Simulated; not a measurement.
# Gd2H2S, BLYP +U: a self-consistent calculation at fixed positions

Program: an electronic-structure code (development build), plane waves with its own PAW datasets. The cell is a known structure type with other elements put in, at an estimated volume. It was generated, and needn't be a real material.

## Input

Lengths are in Å, energies in eV and positions fractional. Keys for the starting density, mixing and convergence are left out.

```yaml
crystal:
  lattice:
    - [3.8635507, 0.0, 0.0]
    - [-1.93177535, 3.34593354, 0.0]
    - [0.0, 0.0, 6.68368622]
  atoms:
    - { symbol: Gd, position: [0.33333, 0.66666, 0.2783], spin: 7.0 }
    - { symbol: Gd, position: [0.66666, 0.33333, 0.7217], spin: -7.0 }
    - { symbol: H, position: [0.33333, 0.66666, 0.642], spin: 0.0 }
    - { symbol: H, position: [0.66666, 0.33333, 0.358], spin: 0.0 }
    - { symbol: S, position: [0.0, 0.0, 0.0], spin: 0.0 }
kpoints:
  mp_grid: { grid: [5, 5, 3], shift: [0.0, 0.0, 0.0] }
magnetization:
  spin_polarized: true
scf:
  occupations: { method: fermi_dirac, width: 0.1074 }
  lower_state_search: "off"
hamiltonian:
  pseudopotentials: { kind: paw }
  xc: blyp
  hubbard:
    projectors: all-electron-ortho-atomic
    sites: [{ species: Gd, l: f, u: 5.03, j: 0.9 }]
basis:
  ecutwfc: 420
```

## Result

- Free energy: -19650.9580 eV per cell, -3930.1916 eV per atom (its zero depends on the PAW datasets)
- Energy extrapolated to zero smearing: -19650.9450 eV per cell
- Valence electrons: 44
- k-points at the start of the run: 12
- Spin: collinear
- Total spin moment of the cell: about 0.0 μB

Electrons near each atom are the smooth valence density's integral over a sphere (radii in Å: Gd 1.40, H 0.66, S 1.32). The spheres may overlap, only waves up to 11 Å⁻¹ are summed, and the values aren't ionic charges. The spin moments are the program's own, from other spheres that don't overlap.

| Atom | Electrons | Spin moment, μB |
|---|---|---|
| Gd 1 | 15.66 | 6.90 |
| Gd 2 | 15.66 | -6.90 |
| H 3 | 0.70 | 0.00 |
| H 4 | 0.70 | 0.00 |
| S 5 | 5.44 | 0.00 |

Long-wave Fourier components of the smooth valence density, as its integral over the cell times exp(-iG·r), in electrons:

| h k l | d, Å | Re | Im |
|---|---|---|---|
| 0 0 1 | 6.684 | -1.67 | 0.00 |
| 0 1 0 | 3.346 | -8.87 | 0.00 |
| 1 0 0 | 3.346 | -8.87 | 0.00 |
| 1 -1 0 | 3.346 | -8.87 | 0.00 |
| 0 0 2 | 3.342 | -18.3 | 0.00 |
| 0 1 1 | 2.992 | 21.5 | 0.00 |
| 0 1 -1 | 2.992 | -11.7 | 0.00 |
| 1 0 1 | 2.992 | -11.7 | 0.00 |
| 1 0 -1 | 2.992 | 21.5 | 0.00 |
| 1 -1 1 | 2.992 | 21.5 | 0.00 |
| 1 -1 -1 | 2.992 | -11.7 | 0.00 |
| 0 1 2 | 2.365 | 5.55 | 0.00 |
| 0 1 -2 | 2.365 | 13.3 | 0.00 |
| 1 0 2 | 2.365 | 13.3 | 0.00 |

This state isn't known to be the ground state.
